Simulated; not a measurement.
# LaSi2Cu2, r2SCAN: a self-consistent calculation at fixed positions

Program: an electronic-structure code (development build), plane waves with its own PAW datasets. The cell is a known structure type with other elements put in, at an estimated volume. It was generated, and needn't be a real material.

## Input

Lengths are in Å, energies in eV and positions fractional. Keys for the starting density, mixing and convergence are left out.

```yaml
crystal:
  lattice:
    - [0.0, 4.08147045, 0.0]
    - [4.08147045, 0.0, 0.0]
    - [2.04073573, 2.04073573, -5.11961466]
  atoms:
    - { symbol: La, position: [0.0, 0.0, 0.0] }
    - { symbol: Si, position: [0.38, 0.38, 0.24] }
    - { symbol: Si, position: [0.62, 0.62, 0.76] }
    - { symbol: Cu, position: [0.75, 0.25, 0.5] }
    - { symbol: Cu, position: [0.25, 0.75, 0.5] }
kpoints:
  mp_grid: { grid: [5, 5, 4], shift: [0.5, 0.5, 0.0] }
magnetization:
  spin_polarized: false
scf:
  occupations: { method: fermi_dirac }
  lower_state_search: "off"
hamiltonian:
  pseudopotentials: { kind: paw }
  xc: r2scan
basis:
  ecutwfc: 500
```

## Result

- Free energy: -20808.3064 eV per cell, -4161.6613 eV per atom (its zero depends on the PAW datasets)
- Energy extrapolated to zero smearing: -20808.2852 eV per cell
- Valence electrons: 57
- k-points at the start of the run: 33
- Spin: not polarised

Electrons near each atom are the smooth valence density's integral over a sphere (radii in Å: La 1.40, Si 1.40, Cu 1.40). The spheres may overlap, only waves up to 11 Å⁻¹ are summed, and the values aren't ionic charges.

| Atom | Electrons |
|---|---|
| La 1 | 8.31 |
| Si 2 | 3.54 |
| Si 3 | 3.54 |
| Cu 4 | 18.77 |
| Cu 5 | 18.77 |

Long-wave Fourier components of the smooth valence density, as its integral over the cell times exp(-iG·r), in electrons:

| h k l | d, Å | Re | Im |
|---|---|---|---|
| 0 0 1 | 5.120 | -26.6 | 0.00 |
| 0 1 0 | 3.791 | 2.92 | 0.00 |
| 0 1 1 | 3.791 | 2.92 | 0.00 |
| 1 0 0 | 3.791 | 2.92 | 0.00 |
| 1 0 1 | 3.791 | 2.92 | 0.00 |
| 1 1 1 | 2.886 | -23.1 | 0.00 |
| 1 -1 0 | 2.886 | -23.1 | 0.00 |
| 0 1 -1 | 2.618 | 3.89 | 0.00 |
| 1 0 2 | 2.618 | 3.89 | 0.00 |
| 1 0 -1 | 2.618 | 3.89 | 0.00 |
| 0 1 2 | 2.618 | 3.89 | 0.00 |
| 0 0 2 | 2.560 | 28.5 | 0.00 |
| 1 1 0 | 2.514 | 29.4 | 0.00 |
| 1 -1 1 | 2.514 | 29.4 | 0.00 |

This state isn't known to be the ground state.
